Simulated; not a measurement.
# K2IrCl6, a composed functional: a self-consistent calculation at fixed positions

Program: an electronic-structure code (development build), plane waves with its own PAW datasets. The cell is a known structure type with other elements put in, at an estimated volume. It was generated, and needn't be a real material.

## Input

Lengths are in Å, energies in eV and positions fractional. Keys for the starting density, mixing and convergence are left out.

```yaml
crystal:
  lattice:
    - [0.0, 4.883299, 4.883299]
    - [4.883299, 0.0, 4.883299]
    - [4.883299, 4.883299, 0.0]
  atoms:
    - { symbol: K, position: [0.25, 0.25, 0.25] }
    - { symbol: K, position: [0.75, 0.75, 0.75] }
    - { symbol: Ir, position: [0.0, 0.0, 0.0] }
    - { symbol: Cl, position: [0.757, 0.243, 0.243] }
    - { symbol: Cl, position: [0.243, 0.757, 0.243] }
    - { symbol: Cl, position: [0.243, 0.757, 0.757] }
    - { symbol: Cl, position: [0.757, 0.243, 0.757] }
    - { symbol: Cl, position: [0.243, 0.243, 0.757] }
    - { symbol: Cl, position: [0.757, 0.757, 0.243] }
kpoints:
  mp_grid: { grid: [3, 3, 3], shift: [0.0, 0.0, 0.0] }
magnetization:
  spin_polarized: false
scf:
  occupations: { method: gaussian, width: 0.0161 }
  lower_state_search: "off"
hamiltonian:
  pseudopotentials: { kind: paw }
  xc: { exchange: rpbe, correlation: pbe }
basis:
  ecutwfc: 420
```

## Result

- Free energy: -21542.7557 eV per cell, -2393.6395 eV per atom (its zero depends on the PAW datasets)
- Energy extrapolated to zero smearing: -21542.7515 eV per cell
- Valence electrons: 77
- k-points at the start of the run: 4
- Spin: not polarised

Electrons near each atom are the smooth valence density's integral over a sphere (radii in Å: K 1.40, Ir 1.40, Cl 1.28). The spheres may overlap, only waves up to 11 Å⁻¹ are summed, and the values aren't ionic charges.

| Atom | Electrons |
|---|---|
| K 1 | 7.80 |
| K 2 | 7.80 |
| Ir 3 | 15.91 |
| Cl 4 | 6.23 |
| Cl 5 | 6.23 |
| Cl 6 | 6.23 |
| Cl 7 | 6.23 |
| Cl 8 | 6.23 |
| Cl 9 | 6.23 |

Long-wave Fourier components of the smooth valence density, as its integral over the cell times exp(-iG·r), in electrons:

| h k l | d, Å | Re | Im |
|---|---|---|---|
| 0 0 1 | 5.639 | 15.8 | 0.00 |
| 0 1 0 | 5.639 | 15.8 | 0.00 |
| 1 0 0 | 5.639 | 15.8 | 0.00 |
| 1 1 1 | 5.639 | 15.8 | 0.00 |
| 0 1 1 | 4.883 | 10.6 | 0.00 |
| 1 0 1 | 4.883 | 10.6 | 0.00 |
| 1 1 0 | 4.883 | 10.6 | 0.00 |
| 1 2 1 | 3.453 | 13.9 | 0.00 |
| 2 1 1 | 3.453 | 13.9 | 0.00 |
| 0 1 -1 | 3.453 | 13.9 | 0.00 |
| 1 0 -1 | 3.453 | 13.9 | 0.00 |
| 1 1 2 | 3.453 | 13.9 | 0.00 |
| 1 -1 0 | 3.453 | 13.9 | 0.00 |
| 0 1 2 | 2.945 | 9.36 | 0.00 |

This state isn't known to be the ground state.
